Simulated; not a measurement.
# Tl3Y3Se3, r2SCAN: a self-consistent calculation at fixed positions

Program: an electronic-structure code (development build), plane waves with its own PAW datasets. The cell is a known structure type with other elements put in, at an estimated volume. It was generated, and needn't be a real material.

## Input

Lengths are in Å, energies in eV and positions fractional. Keys for the starting density, mixing and convergence are left out.

```yaml
crystal:
  lattice:
    - [3.914399, 6.779937, 0.0]
    - [-3.914399, 6.779937, 0.0]
    - [0.0, 0.0, 4.796899]
  atoms:
    - { symbol: Tl, position: [0.3333, 0.3334, 0.5] }
    - { symbol: Tl, position: [0.6667, 0.6666, 0.5] }
    - { symbol: "Y", position: [0.5712, 0.4288, 0.0] }
    - { symbol: "Y", position: [0.4288, 0.0, 0.0] }
    - { symbol: "Y", position: [0.0, 0.5712, 0.0] }
    - { symbol: Tl, position: [0.0, 0.0, 0.0] }
    - { symbol: Se, position: [0.2442, 0.7558, 0.5] }
    - { symbol: Se, position: [0.7558, 0.0, 0.5] }
    - { symbol: Se, position: [0.0, 0.2442, 0.5] }
kpoints:
  mp_grid: { grid: [3, 3, 4], shift: [0.0, 0.0, 0.0] }
magnetization:
  spin_polarized: false
scf:
  occupations: { method: fermi_dirac }
  lower_state_search: "off"
hamiltonian:
  pseudopotentials: { kind: paw }
  xc: r2scan
basis:
  ecutwfc: 500
```

## Result

- Free energy: -62392.9627 eV per cell, -6932.5514 eV per atom (its zero depends on the PAW datasets)
- Energy extrapolated to zero smearing: -62392.8713 eV per cell
- Valence electrons: 120
- k-points at the start of the run: 12
- Spin: not polarised

Electrons near each atom are the smooth valence density's integral over a sphere (radii in Å: Tl 1.40, Y 1.40, Se 1.40). The spheres may overlap, only waves up to 11 Å⁻¹ are summed, and the values aren't ionic charges.

| Atom | Electrons |
|---|---|
| Tl 1 | 11.39 |
| Tl 2 | 11.39 |
| Y 3 | 8.67 |
| Y 4 | 8.67 |
| Y 5 | 8.67 |
| Tl 6 | 11.32 |
| Se 7 | 14.89 |
| Se 8 | 14.89 |
| Se 9 | 14.89 |

Long-wave Fourier components of the smooth valence density, as its integral over the cell times exp(-iG·r), in electrons:

| h k l | d, Å | Re | Im |
|---|---|---|---|
| 0 1 0 | 6.780 | 8.42 | 0.00 |
| 1 1 0 | 6.780 | 8.43 | 0.00 |
| 1 0 0 | 6.780 | 8.43 | 0.00 |
| 0 0 1 | 4.797 | -27.6 | 0.00 |
| 0 1 1 | 3.916 | -1.38 | 0.00 |
| 0 1 -1 | 3.916 | -1.38 | 0.00 |
| 1 0 1 | 3.916 | -1.39 | 0.00 |
| 1 0 -1 | 3.916 | -1.39 | 0.00 |
| 1 1 1 | 3.916 | -1.39 | 0.00 |
| 1 1 -1 | 3.916 | -1.39 | 0.00 |
| 1 2 0 | 3.914 | 7.11 | 13.5 |
| 1 -1 0 | 3.914 | 7.11 | 13.5 |
| 2 1 0 | 3.914 | 7.11 | -13.5 |
| 0 2 0 | 3.390 | 1.34 | 0.00 |

This state isn't known to be the ground state.
